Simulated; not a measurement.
# Ir2F6N, a composed functional: a self-consistent calculation at fixed positions

Program: an electronic-structure code (development build), plane waves with its own PAW datasets. The cell is a crystal's, with a point defect. It was generated, and needn't be a real material.

## Input

Lengths are in Å, energies in eV and positions fractional. Keys for the starting density, mixing and convergence are left out.

```yaml
crystal:
  lattice:
    - [0.039053, -2.980516, 4.233223]
    - [2.309273, -1.617241, -4.124093]
    - [3.31828, 1.594744, 4.16069]
  atoms:
    - { symbol: Ir, position: [0.990425, 0.994953, 0.996459] }
    - { symbol: Ir, position: [0.508274, 0.50006, 0.497477] }
    - { symbol: F, position: [0.422115, 0.923063, 0.755447] }
    - { symbol: F, position: [0.095296, 0.262348, 0.75251] }
    - { symbol: F, position: [0.744964, 0.57919, 0.752617] }
    - { symbol: F, position: [0.583923, 0.085376, 0.251349] }
    - { symbol: F, position: [0.91161, 0.748247, 0.253088] }
    - { symbol: F, position: [0.25177, 0.427752, 0.252836] }
    - { symbol: "N", position: [0.659969, 0.31502, 0.91928] }
kpoints:
  mp_grid: { grid: [3, 3, 2], shift: [0, 0, 0] }
magnetization:
  spin_polarized: false
scf:
  occupations: { method: fermi_dirac, width: 0.0659 }
hamiltonian:
  pseudopotentials: { kind: paw }
  xc:
    exchange: pbe
    correlation: pbe
    exx: [{ coeff: 0.34, omega: 1.039 }, { coeff: 0.113 }]
basis:
  ecutwfc: 420
```

## Result

The hybrid ran on the mesh above. Its free energy and density were then corrected to a 4×4×4 mesh, by adding the change that a PBE run showed between the two meshes.

- Free energy: -29086.9457 eV per cell, -3231.8829 eV per atom (its zero depends on the PAW datasets)
- Valence electrons: 81
- k-points at the start of the run: 10
- Spin: not polarised

Electrons near each atom are the smooth valence density's integral over a sphere (radii in Å: Ir 1.40, F 0.96, N 1.02). The spheres may overlap, only waves up to 11 Å⁻¹ are summed, and the values aren't ionic charges.

| Atom | Electrons |
|---|---|
| Ir 1 | 15.76 |
| Ir 2 | 15.85 |
| F 3 | 6.70 |
| F 4 | 6.75 |
| F 5 | 6.74 |
| F 6 | 6.74 |
| F 7 | 6.75 |
| F 8 | 6.70 |
| N 9 | 4.29 |

Long-wave Fourier components of the smooth valence density, as its integral over the cell times exp(-iG·r), in electrons:

| h k l | d, Å | Re | Im |
|---|---|---|---|
| 0 0 1 | 4.763 | 3.72 | 1.88 |
| 1 0 0 | 4.311 | -2.74 | 4.57 |
| 0 1 0 | 4.198 | -2.33 | -3.31 |
| 1 -1 1 | 4.171 | -0.41 | -2.60 |
| 1 0 1 | 3.831 | 20.5 | 2.02 |
| 1 -1 0 | 3.757 | 21.0 | -3.01 |
| 0 1 -1 | 3.698 | 19.5 | -2.29 |
| 1 0 -1 | 2.799 | 17.6 | 2.77 |
| 0 1 1 | 2.789 | 19.2 | -2.39 |
| 1 -1 2 | 2.750 | 19.3 | -2.61 |
| 2 -1 1 | 2.587 | 5.08 | 1.39 |
| 1 1 0 | 2.580 | 4.26 | 1.46 |
| 1 -2 1 | 2.497 | 4.01 | 0.40 |
| 1 0 2 | 2.421 | -2.02 | 1.04 |

This state isn't known to be the ground state.
